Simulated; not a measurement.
# SbIBi, r2SCAN: a self-consistent calculation at fixed positions

Program: an electronic-structure code (development build), plane waves with its own PAW datasets. The cell is a known structure type with other elements put in, then strained and with its atoms displaced. It was generated, and needn't be a real material.

## Input

Lengths are in Å, energies in eV and positions fractional. Keys for the starting density, mixing and convergence are left out.

```yaml
crystal:
  lattice:
    - [4.341045, -0.035186, -0.037587]
    - [-2.200995, 3.839623, 0.018593]
    - [-0.059114, -0.000365, 6.769319]
  atoms:
    - { symbol: Sb, position: [0.659033, 0.300037, 0.435957] }
    - { symbol: I, position: [0.27601, 0.635235, 0.718846] }
    - { symbol: Bi, position: [0.008551, 0.985086, 0.994756] }
kpoints:
  mp_grid: { grid: [5, 5, 3], shift: [0.0, 0.0, 0.5] }
magnetization:
  spin_polarized: false
scf:
  occupations: { method: gaussian, width: 0.022 }
  lower_state_search: "off"
hamiltonian:
  pseudopotentials: { kind: paw }
  xc: r2scan
basis:
  ecutwfc: 500
```

## Result

- Free energy: -26435.8923 eV per cell, -8811.9641 eV per atom (its zero depends on the PAW datasets)
- Energy extrapolated to zero smearing: -26435.8918 eV per cell
- Valence electrons: 47
- k-points at the start of the run: 38
- Spin: not polarised

Electrons near each atom are the smooth valence density's integral over a sphere (radii in Å: Sb 1.40, I 1.40, Bi 1.40). The spheres may overlap, only waves up to 11 Å⁻¹ are summed, and the values aren't ionic charges.

| Atom | Electrons |
|---|---|
| Sb 1 | 12.87 |
| I 2 | 15.04 |
| Bi 3 | 12.68 |

Long-wave Fourier components of the smooth valence density, as its integral over the cell times exp(-iG·r), in electrons:

| h k l | d, Å | Re | Im |
|---|---|---|---|
| 0 0 1 | 6.769 | -2.19 | 9.90 |
| 0 1 0 | 3.822 | -1.44 | -0.05 |
| 1 -1 0 | 3.800 | -4.52 | -0.27 |
| 1 0 0 | 3.748 | 2.04 | -3.46 |
| 0 0 2 | 3.384 | 5.27 | 3.35 |
| 1 -1 -1 | 3.335 | 26.7 | 8.02 |
| 0 1 -1 | 3.328 | 24.4 | 13.2 |
| 0 1 1 | 3.327 | 1.13 | 1.95 |
| 1 0 -1 | 3.300 | 0.02 | -6.30 |
| 1 -1 1 | 3.293 | 4.30 | -0.25 |
| 1 0 1 | 3.258 | 27.1 | -5.14 |
| 1 -1 -2 | 2.547 | 1.38 | -10.3 |
| 0 1 -2 | 2.534 | 2.43 | -11.3 |
| 0 1 2 | 2.533 | 17.5 | -9.45 |

This state isn't known to be the ground state.
